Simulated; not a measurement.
# Pd3Pu, PBE +U: a self-consistent calculation at fixed positions

Program: an electronic-structure code (development build), plane waves with its own PAW datasets. The cell matches entry 1538729 of the Crystallography Open Database, at 1.019 times its volume per atom.

## Input

Lengths are in Å, energies in eV and positions fractional. Keys for the starting density, mixing and convergence are left out.

```yaml
crystal:
  lattice:
    - [4.13107971, 0.0, 0.0]
    - [0.0, 4.13107971, 0.0]
    - [0.0, 0.0, 4.13107971]
  atoms:
    - { symbol: Pd, position: [0.0, 0.5, 0.5], spin: 1.0 }
    - { symbol: Pd, position: [0.5, 0.0, 0.5], spin: 1.0 }
    - { symbol: Pd, position: [0.5, 0.5, 0.0], spin: 1.0 }
    - { symbol: Pu, position: [0.0, 0.0, 0.0], spin: 5.0 }
kpoints:
  mp_grid: { grid: [4, 4, 4], shift: [0.5, 0.5, 0.5] }
magnetization:
  spin_polarized: true
scf:
  occupations: { method: fermi_dirac, width: 0.0337 }
hamiltonian:
  pseudopotentials: { kind: paw }
  xc: pbe
  hubbard:
    projectors: all-electron-ortho-atomic
    sites: [{ species: Pd, l: d, u_eff: 1.14 }]
basis:
  ecutwfc: 420
```

## Result

- Free energy: -35991.6962 eV per cell, -8997.9240 eV per atom (its zero depends on the PAW datasets)
- Energy extrapolated to zero smearing: -35991.6847 eV per cell
- Valence electrons: 70
- k-points at the start of the run: 32 (the crystal's symmetry wasn't imposed)
- Spin: collinear
- Total spin moment of the cell: about 4.5 μB

Electrons near each atom are the smooth valence density's integral over a sphere (radii in Å: Pd 1.40, Pu 1.40). The spheres may overlap, only waves up to 11 Å⁻¹ are summed, and the values aren't ionic charges. The spin moments are the program's own, from other spheres that don't overlap.

| Atom | Electrons | Spin moment, μB |
|---|---|---|
| Pd 1 | 17.37 | -0.07 |
| Pd 2 | 17.37 | -0.07 |
| Pd 3 | 17.37 | -0.07 |
| Pu 4 | 13.33 | 4.49 |

Long-wave Fourier components of the smooth valence density, as the integral over the cell of the density times exp(-iG·r), in electrons:

| h k l | d, Å | Re | Im |
|---|---|---|---|
| 0 0 1 | 4.131 | -3.90 | 0.00 |
| 0 1 0 | 4.131 | -3.90 | 0.00 |
| 1 0 0 | 4.131 | -3.90 | 0.00 |
| 0 1 1 | 2.921 | -4.26 | 0.00 |
| 0 1 -1 | 2.921 | -4.25 | 0.00 |
| 1 0 1 | 2.921 | -4.26 | 0.00 |
| 1 0 -1 | 2.921 | -4.25 | 0.00 |
| 1 1 0 | 2.921 | -4.26 | 0.00 |
| 1 -1 0 | 2.921 | -4.25 | 0.00 |
| 1 1 1 | 2.385 | 33.1 | 0.00 |
| 1 1 -1 | 2.385 | 33.1 | 0.00 |
| 1 -1 1 | 2.385 | 33.1 | 0.00 |
| 1 -1 -1 | 2.385 | 33.1 | 0.00 |
| 0 0 2 | 2.066 | 27.0 | 0.00 |

This state isn't known to be the ground state. An open f shell has many self-consistent states, and a run often ends in a higher one.
